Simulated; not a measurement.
# O6K2MoFe, PBEsol +U: a self-consistent calculation at fixed positions

Program: an electronic-structure code (development build), plane waves with its own PAW datasets. The cell is a known structure type with other elements put in, at an estimated volume. It was generated, and needn't be a real material.

## Input

Lengths are in Å, energies in eV and positions fractional. Keys for the starting density, mixing and convergence are left out.

```yaml
crystal:
  lattice:
    - [0.0, 4.04138057, 4.04138057]
    - [4.04138057, 0.0, 4.04138057]
    - [4.04138057, 4.04138057, 0.0]
  atoms:
    - { symbol: O, position: [0.7386, 0.2614, 0.2614] }
    - { symbol: O, position: [0.2614, 0.7386, 0.2614] }
    - { symbol: O, position: [0.2614, 0.7386, 0.7386] }
    - { symbol: O, position: [0.7386, 0.2614, 0.7386] }
    - { symbol: O, position: [0.2614, 0.2614, 0.7386] }
    - { symbol: O, position: [0.7386, 0.7386, 0.2614] }
    - { symbol: K, position: [0.25, 0.25, 0.25] }
    - { symbol: K, position: [0.75, 0.75, 0.75] }
    - { symbol: Mo, position: [0.5, 0.5, 0.5] }
    - { symbol: Fe, position: [0.0, 0.0, 0.0] }
kpoints:
  mp_grid: { grid: [4, 4, 4], shift: [0.0, 0.0, 0.0] }
magnetization:
  spin_polarized: false
scf:
  occupations: { method: fermi_dirac }
  lower_state_search: "off"
hamiltonian:
  pseudopotentials: { kind: paw }
  xc: pbesol
  hubbard:
    projectors: all-electron-ortho-atomic
    sites:
      - { species: Fe, l: d, u_eff: 2.37 }
      - { species: Mo, l: d, u_eff: 3.28 }
basis:
  ecutwfc: 420
```

## Result

- Free energy: -15737.1773 eV per cell, -1573.7177 eV per atom (its zero depends on the PAW datasets)
- Energy extrapolated to zero smearing: -15737.0324 eV per cell
- Valence electrons: 84
- k-points at the start of the run: 8
- Spin: not polarised

Electrons near each atom are the smooth valence density's integral over a sphere (radii in Å: O 0.95, K 1.40, Mo 1.40, Fe 1.40). The spheres may overlap, only waves up to 11 Å⁻¹ are summed, and the values aren't ionic charges.

| Atom | Electrons |
|---|---|
| O 1 | 5.59 |
| O 2 | 5.59 |
| O 3 | 5.59 |
| O 4 | 5.59 |
| O 5 | 5.59 |
| O 6 | 5.59 |
| K 7 | 7.89 |
| K 8 | 7.89 |
| Mo 9 | 13.60 |
| Fe 10 | 15.43 |

Eigenvalues of the Hubbard occupation matrices (for one spin):

- Mo 9 4d: 0.40 0.40 0.41 0.41 0.41
- Fe 10 3d: 0.29 0.29 0.87 0.87 0.87

Long-wave Fourier components of the smooth valence density, as its integral over the cell times exp(-iG·r), in electrons:

| h k l | d, Å | Re | Im |
|---|---|---|---|
| 0 0 1 | 4.667 | 0.84 | 0.00 |
| 0 1 0 | 4.667 | 0.84 | 0.00 |
| 1 0 0 | 4.667 | 0.84 | 0.00 |
| 1 1 1 | 4.667 | 0.84 | 0.00 |
| 0 1 1 | 4.041 | 20.1 | 0.00 |
| 1 0 1 | 4.041 | 20.1 | 0.00 |
| 1 1 0 | 4.041 | 20.1 | 0.00 |
| 0 1 -1 | 2.858 | 19.2 | 0.00 |
| 1 0 -1 | 2.858 | 19.2 | 0.00 |
| 1 1 2 | 2.858 | 19.2 | 0.00 |
| 1 2 1 | 2.858 | 19.2 | 0.00 |
| 1 -1 0 | 2.858 | 19.2 | 0.00 |
| 2 1 1 | 2.858 | 19.2 | 0.00 |
| 0 1 2 | 2.437 | 4.56 | 0.00 |

This state isn't known to be the ground state.
